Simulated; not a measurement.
# Y2Al2F6, LDA: a self-consistent calculation at fixed positions

Program: an electronic-structure code (development build), plane waves with its own PAW datasets. The cell is a known structure type with other elements put in, at an estimated volume. It was generated, and needn't be a real material.

## Input

Lengths are in Å, energies in eV and positions fractional. Keys for the starting density, mixing and convergence are left out.

```yaml
crystal:
  lattice:
    - [1.895392, 3.282911, 0.0]
    - [-1.895392, 3.282911, 0.0]
    - [0.0, 0.0, 10.836696]
  atoms:
    - { symbol: "Y", position: [0.0, 0.0, 0.0] }
    - { symbol: "Y", position: [0.0, 0.0, 0.5] }
    - { symbol: Al, position: [0.3333, 0.3334, 0.25] }
    - { symbol: Al, position: [0.6666, 0.6667, 0.75] }
    - { symbol: F, position: [0.0, 0.0, 0.25] }
    - { symbol: F, position: [0.0, 0.0, 0.75] }
    - { symbol: F, position: [0.3333, 0.3334, 0.077] }
    - { symbol: F, position: [0.6666, 0.6667, 0.577] }
    - { symbol: F, position: [0.3333, 0.3334, 0.423] }
    - { symbol: F, position: [0.6667, 0.6667, 0.923] }
kpoints:
  mp_grid: { grid: [6, 6, 2], shift: [0.0, 0.0, 0.5] }
magnetization:
  spin_polarized: false
scf:
  occupations: { method: fermi_dirac }
  lower_state_search: "off"
hamiltonian:
  pseudopotentials: { kind: paw }
  xc: lda
basis:
  ecutwfc: 420
```

## Result

- Free energy: -13285.2403 eV per cell, -1328.5240 eV per atom (its zero depends on the PAW datasets)
- Energy extrapolated to zero smearing: -13285.1327 eV per cell
- Valence electrons: 70
- k-points at the start of the run: 36
- Spin: not polarised

Electrons near each atom are the smooth valence density's integral over a sphere (radii in Å: Y 1.40, Al 1.40, F 0.96). The spheres may overlap, only waves up to 11 Å⁻¹ are summed, and the values aren't ionic charges.

| Atom | Electrons |
|---|---|
| Y 1 | 8.99 |
| Y 2 | 8.99 |
| Al 3 | 2.57 |
| Al 4 | 2.57 |
| F 5 | 6.68 |
| F 6 | 6.68 |
| F 7 | 6.78 |
| F 8 | 6.78 |
| F 9 | 6.78 |
| F 10 | 6.78 |

Long-wave Fourier components of the smooth valence density, as its integral over the cell times exp(-iG·r), in electrons:

| h k l | d, Å | Re | Im |
|---|---|---|---|
| 0 0 2 | 5.418 | 14.7 | 0.00 |
| 0 1 0 | 3.283 | 10.8 | 0.00 |
| 1 0 0 | 3.283 | 10.8 | 0.00 |
| 1 1 0 | 3.283 | 10.8 | 0.00 |
| 0 1 1 | 3.142 | -9.62 | 0.00 |
| 0 1 -1 | 3.142 | 9.62 | 0.00 |
| 1 0 1 | 3.142 | -9.61 | 0.00 |
| 1 0 -1 | 3.142 | 9.62 | 0.00 |
| 1 1 1 | 3.142 | 9.61 | 0.00 |
| 1 1 -1 | 3.142 | -9.62 | 0.00 |
| 0 1 2 | 2.808 | -6.19 | 0.00 |
| 0 1 -2 | 2.808 | -6.19 | 0.00 |
| 1 0 2 | 2.808 | -6.19 | 0.00 |
| 1 0 -2 | 2.808 | -6.18 | 0.00 |

This state isn't known to be the ground state.
